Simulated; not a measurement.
# Ga8RuSm2, r2SCAN: a self-consistent calculation at fixed positions

Program: an electronic-structure code (development build), plane waves with its own PAW datasets. The cell is disordered. It was generated, and needn't be a real material.

## Input

Lengths are in Å, energies in eV and positions fractional. Keys for the starting density, mixing and convergence are left out.

```yaml
crystal:
  lattice:
    - [5.586767, -1.260637, 0.914924]
    - [-1.326936, 6.668608, 0.446557]
    - [-0.583988, -0.055593, 6.49368]
  atoms:
    - { symbol: Ga, position: [0.238423, 0.89469, 0.333883] }
    - { symbol: Ga, position: [0.113308, 0.959483, 0.700202] }
    - { symbol: Ga, position: [0.495545, 0.780426, 0.067771] }
    - { symbol: Ga, position: [0.977, 0.025772, 0.103211] }
    - { symbol: Ga, position: [0.22943, 0.643465, 0.644995] }
    - { symbol: Ga, position: [0.698596, 0.148697, 0.334987] }
    - { symbol: Ru, position: [0.470557, 0.332916, 0.8071] }
    - { symbol: Sm, position: [0.925816, 0.573323, 0.063869] }
    - { symbol: Sm, position: [0.32402, 0.3606, 0.345649] }
    - { symbol: Ga, position: [0.565673, 0.990031, 0.711759] }
    - { symbol: Ga, position: [0.981673, 0.260476, 0.781036] }
kpoints:
  mp_grid: { grid: [4, 3, 3], shift: [0.0, 0.5, 0.0] }
magnetization:
  spin_polarized: false
scf:
  occupations: { method: fermi_dirac }
  lower_state_search: standard
hamiltonian:
  pseudopotentials: { kind: paw }
  xc: r2scan
basis:
  ecutwfc: 500
```

## Result

- Free energy: -52718.2895 eV per cell, -4792.5718 eV per atom (its zero depends on the PAW datasets)
- Energy extrapolated to zero smearing: -52718.0728 eV per cell
- Valence electrons: 152
- k-points at the start of the run: 19
- Spin: not polarised

Electrons near each atom are the smooth valence density's integral over a sphere (radii in Å: Ga 1.40, Ru 1.40, Sm 1.40). The spheres may overlap, only waves up to 11 Å⁻¹ are summed, and the values aren't ionic charges.

| Atom | Electrons |
|---|---|
| Ga 1 | 12.30 |
| Ga 2 | 12.18 |
| Ga 3 | 12.08 |
| Ga 4 | 12.19 |
| Ga 5 | 12.21 |
| Ga 6 | 12.13 |
| Ru 7 | 14.84 |
| Sm 8 | 13.75 |
| Sm 9 | 13.74 |
| Ga 10 | 12.25 |
| Ga 11 | 12.24 |

Long-wave Fourier components of the smooth valence density, as its integral over the cell times exp(-iG·r), in electrons:

| h k l | d, Å | Re | Im |
|---|---|---|---|
| 0 0 1 | 6.462 | 6.66 | 8.08 |
| 0 1 0 | 6.235 | 17.5 | -8.03 |
| 1 0 0 | 5.308 | 0.38 | -20.2 |
| 1 -1 0 | 5.185 | -10.7 | 3.87 |
| 0 1 1 | 4.761 | 0.44 | 5.89 |
| 1 0 1 | 4.344 | 14.8 | 17.5 |
| 0 1 -1 | 4.255 | -13.4 | 8.46 |
| 1 -1 1 | 4.074 | 7.81 | -0.73 |
| 1 -1 -1 | 4.015 | 12.2 | 4.71 |
| 1 0 -1 | 3.896 | 2.90 | 18.8 |
| 1 1 0 | 3.425 | 17.1 | 6.41 |
| 1 -2 0 | 3.327 | -6.95 | 21.4 |
| 0 0 2 | 3.231 | -32.2 | -6.51 |
| 1 1 1 | 3.208 | -10.2 | -16.3 |

This state isn't known to be the ground state.
